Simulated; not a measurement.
# Ba2Zn2F8, r2SCAN: a self-consistent calculation at fixed positions

Program: an electronic-structure code (development build), plane waves with its own PAW datasets. The cell is disordered. It was generated, and needn't be a real material.

## Input

Lengths are in Å, energies in eV and positions fractional. Keys for the starting density, mixing and convergence are left out.

```yaml
crystal:
  lattice:
    - [4.498288, 0.575579, -0.34698]
    - [1.189655, 7.561894, 0.670109]
    - [-0.372276, 0.920185, 5.442543]
  atoms:
    - { symbol: Ba, position: [0.938745, 0.333064, 0.140101] }
    - { symbol: Ba, position: [0.492034, 0.120874, 0.75696] }
    - { symbol: Zn, position: [0.887872, 0.701943, 0.30709] }
    - { symbol: Zn, position: [0.274067, 0.633748, 0.938839] }
    - { symbol: F, position: [0.841236, 0.444833, 0.615131] }
    - { symbol: F, position: [0.276745, 0.91119, 0.478767] }
    - { symbol: F, position: [0.879043, 0.961543, 0.388524] }
    - { symbol: F, position: [0.050833, 0.909322, 0.701582] }
    - { symbol: F, position: [0.674067, 0.816413, 0.577399] }
    - { symbol: F, position: [0.31398, 0.935584, 0.170912] }
    - { symbol: F, position: [0.3246, 0.576309, 0.581849] }
    - { symbol: F, position: [0.355914, 0.701754, 0.289833] }
kpoints:
  mp_grid: { grid: [4, 3, 4], shift: [0.5, 0.5, 0.0] }
magnetization:
  spin_polarized: false
scf:
  occupations: { method: gaussian, width: 0.0532 }
  lower_state_search: "off"
hamiltonian:
  pseudopotentials: { kind: paw }
  xc: r2scan
basis:
  ecutwfc: 500
```

## Result

- Free energy: -25045.1046 eV per cell, -2087.0921 eV per atom (its zero depends on the PAW datasets)
- Energy extrapolated to zero smearing: -25045.1026 eV per cell
- Valence electrons: 100
- k-points at the start of the run: 24
- Spin: not polarised

Electrons near each atom are the smooth valence density's integral over a sphere (radii in Å: Ba 1.40, Zn 1.40, F 0.96). The spheres may overlap, only waves up to 11 Å⁻¹ are summed, and the values aren't ionic charges.

| Atom | Electrons |
|---|---|
| Ba 1 | 7.36 |
| Ba 2 | 7.31 |
| Zn 3 | 11.06 |
| Zn 4 | 11.10 |
| F 5 | 6.67 |
| F 6 | 6.69 |
| F 7 | 6.76 |
| F 8 | 6.78 |
| F 9 | 6.70 |
| F 10 | 6.74 |
| F 11 | 6.70 |
| F 12 | 6.76 |

Long-wave Fourier components of the smooth valence density, as its integral over the cell times exp(-iG·r), in electrons:

| h k l | d, Å | Re | Im |
|---|---|---|---|
| 0 1 0 | 7.091 | 3.54 | 31.6 |
| 0 0 1 | 5.265 | -17.5 | -4.57 |
| 0 1 1 | 4.955 | 1.71 | -13.3 |
| 1 1 0 | 4.313 | 9.94 | -1.45 |
| 1 0 0 | 4.291 | 6.45 | -10.7 |
| 0 1 -1 | 3.748 | -16.3 | -7.96 |
| 1 0 -1 | 3.706 | -4.74 | -4.58 |
| 0 2 0 | 3.546 | 3.58 | 2.68 |
| 0 2 1 | 3.427 | -5.42 | -1.84 |
| 1 1 -1 | 3.381 | 10.4 | -2.77 |
| 1 1 1 | 3.294 | -3.18 | 4.64 |
| 1 2 0 | 3.280 | -9.81 | 6.14 |
| 1 -1 0 | 3.251 | -11.4 | -0.08 |
| 1 -1 -1 | 3.196 | -8.79 | 3.78 |

This state isn't known to be the ground state.
